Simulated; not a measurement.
# Cs2Lu2Cd2Te6, PBE: a self-consistent calculation at fixed positions

Program: an electronic-structure code (development build), plane waves with its own PAW datasets. The cell is a slab in vacuum. It was generated, and needn't be a real material.

## Input

Lengths are in Å, energies in eV and positions fractional. Keys for the starting density, mixing and convergence are left out.

```yaml
crystal:
  lattice:
    - [4.444381, 0.0, 0.0]
    - [0.860476, -11.605841, 0.0]
    - [0.0, 0.0, 20.501055]
  atoms:
    - { symbol: Cs, position: [0.820504, 0.254516, 0.055615] }
    - { symbol: Cs, position: [0.305802, 0.747023, 0.048732] }
    - { symbol: Lu, position: [0.323209, 0.510742, 0.25168] }
    - { symbol: Lu, position: [0.319222, 0.00241, 0.25522] }
    - { symbol: Cd, position: [0.814491, 0.258536, 0.289094] }
    - { symbol: Cd, position: [0.810017, 0.752758, 0.223288] }
    - { symbol: Te, position: [0.80154, 0.470346, 0.355001] }
    - { symbol: Te, position: [0.807646, 0.96056, 0.153638] }
    - { symbol: Te, position: [0.823878, 0.546147, 0.155949] }
    - { symbol: Te, position: [0.808139, 0.048951, 0.356013] }
    - { symbol: Te, position: [0.298526, 0.256805, 0.203221] }
    - { symbol: Te, position: [0.311855, 0.760521, 0.307406] }
kpoints:
  mp_grid: { grid: [4, 2, 1], shift: [0.0, 0.0, 0.0] }
magnetization:
  spin_polarized: false
scf:
  occupations: { method: fermi_dirac }
  lower_state_search: "off"
hamiltonian:
  pseudopotentials: { kind: paw }
  xc: pbe
basis:
  ecutwfc: 420
```

## Result

- Free energy: -99205.1640 eV per cell, -8267.0970 eV per atom (its zero depends on the PAW datasets)
- Energy extrapolated to zero smearing: -99205.1357 eV per cell
- Valence electrons: 204
- k-points at the start of the run: 6
- Spin: not polarised

Electrons near each atom are the smooth valence density's integral over a sphere (radii in Å: Cs 1.40, Lu 1.40, Cd 1.40, Te 1.40). The spheres may overlap, only waves up to 11 Å⁻¹ are summed, and the values aren't ionic charges.

| Atom | Electrons |
|---|---|
| Cs 1 | 6.67 |
| Cs 2 | 6.68 |
| Lu 3 | 22.75 |
| Lu 4 | 22.74 |
| Cd 5 | 18.76 |
| Cd 6 | 18.80 |
| Te 7 | 14.12 |
| Te 8 | 14.19 |
| Te 9 | 14.23 |
| Te 10 | 14.13 |
| Te 11 | 14.22 |
| Te 12 | 14.17 |

Long-wave Fourier components of the smooth valence density, as its integral over the cell times exp(-iG·r), in electrons:

| h k l | d, Å | Re | Im |
|---|---|---|---|
| 0 0 1 | 20.501 | 10.9 | -175 |
| 0 1 0 | 11.606 | -0.95 | 1.90 |
| 0 0 2 | 10.251 | -113 | -2.38 |
| 0 1 1 | 10.100 | 1.10 | 8.20 |
| 0 1 -1 | 10.100 | -2.35 | 6.58 |
| 0 1 2 | 7.683 | 11.6 | -0.97 |
| 0 1 -2 | 7.683 | -10.2 | -2.85 |
| 0 0 3 | 6.834 | 13.6 | 60.7 |
| 0 1 3 | 5.889 | -1.58 | -11.1 |
| 0 1 -3 | 5.889 | 4.10 | -9.42 |
| 0 2 0 | 5.803 | 16.3 | -1.93 |
| 0 2 1 | 5.584 | -13.4 | -16.9 |
| 0 2 -1 | 5.584 | -10.5 | 18.6 |
| 0 0 4 | 5.125 | 32.5 | -14.1 |

This state isn't known to be the ground state.
